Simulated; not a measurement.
# Pr2Ti2S2O5, a composed functional: a self-consistent calculation at fixed positions

Program: an electronic-structure code (development build), plane waves with its own PAW datasets. The cell is strained, with displaced atoms. It was generated, and needn't be a real material.

## Input

Lengths are in Å, energies in eV and positions fractional. Keys for the starting density, mixing and convergence are left out.

```yaml
crystal:
  lattice:
    - [0.075713, 4.008323, -0.070991]
    - [4.02106, 0.075713, 0.004604]
    - [2.034689, 2.253249, -11.66635]
  atoms:
    - { symbol: Pr, position: [0.308312, 0.373154, 0.318219] }
    - { symbol: Pr, position: [0.640765, 0.696316, 0.658999] }
    - { symbol: Ti, position: [0.098059, 0.109998, 0.842482] }
    - { symbol: Ti, position: [0.925439, 0.86228, 0.173103] }
    - { symbol: S, position: [0.22909, 0.222568, 0.594294] }
    - { symbol: S, position: [0.811653, 0.855631, 0.404454] }
    - { symbol: O, position: [0.635116, 0.039552, 0.847711] }
    - { symbol: O, position: [0.064863, 0.624237, 0.796306] }
    - { symbol: O, position: [0.407775, 0.847168, 0.213571] }
    - { symbol: O, position: [0.916075, 0.43075, 0.177307] }
    - { symbol: O, position: [0.010542, 0.945173, 0.01475] }
kpoints:
  mp_grid: { grid: [5, 5, 2], shift: [0.5, 0.5, 0.5] }
magnetization:
  spin_polarized: false
scf:
  occupations: { method: fermi_dirac }
  lower_state_search: "off"
hamiltonian:
  pseudopotentials: { kind: paw }
  xc:
    exchange: { pbe: { weight: 1.0, kappa: 0.686, mu: 0.1008 } }
    correlation: pbe
basis:
  ecutwfc: 420
```

## Result

- Free energy: -23087.6242 eV per cell, -2098.8749 eV per atom (its zero depends on the PAW datasets)
- Energy extrapolated to zero smearing: -23087.1421 eV per cell
- Valence electrons: 92
- k-points at the start of the run: 25
- Spin: not polarised

Electrons near each atom are the smooth valence density's integral over a sphere (radii in Å: Pr 1.40, Ti 1.40, S 1.32, O 0.95). The spheres may overlap, only waves up to 11 Å⁻¹ are summed, and the values aren't ionic charges.

| Atom | Electrons |
|---|---|
| Pr 1 | 10.52 |
| Pr 2 | 10.34 |
| Ti 3 | 11.24 |
| Ti 4 | 12.07 |
| S 5 | 5.31 |
| S 6 | 5.33 |
| O 7 | 5.57 |
| O 8 | 5.59 |
| O 9 | 5.72 |
| O 10 | 5.70 |
| O 11 | 5.58 |

Long-wave Fourier components of the smooth valence density, as its integral over the cell times exp(-iG·r), in electrons:

| h k l | d, Å | Re | Im |
|---|---|---|---|
| 0 0 1 | 11.627 | 5.56 | -2.54 |
| 0 0 2 | 5.814 | -26.1 | -0.11 |
| 1 0 1 | 3.970 | 13.5 | -0.71 |
| 0 1 0 | 3.962 | 11.7 | 8.32 |
| 0 1 1 | 3.958 | 15.5 | 4.90 |
| 1 0 0 | 3.923 | 15.5 | -1.27 |
| 0 0 3 | 3.876 | -12.3 | 7.30 |
| 1 0 2 | 3.611 | 9.79 | 2.68 |
| 0 1 -1 | 3.573 | 8.74 | -2.42 |
| 0 1 2 | 3.563 | 19.2 | 0.79 |
| 1 0 -1 | 3.507 | 15.1 | 2.33 |
| 1 0 3 | 3.090 | -9.40 | -9.76 |
| 0 1 -2 | 3.046 | -7.14 | -8.81 |
| 0 1 3 | 3.036 | -5.24 | 2.10 |

This state isn't known to be the ground state.
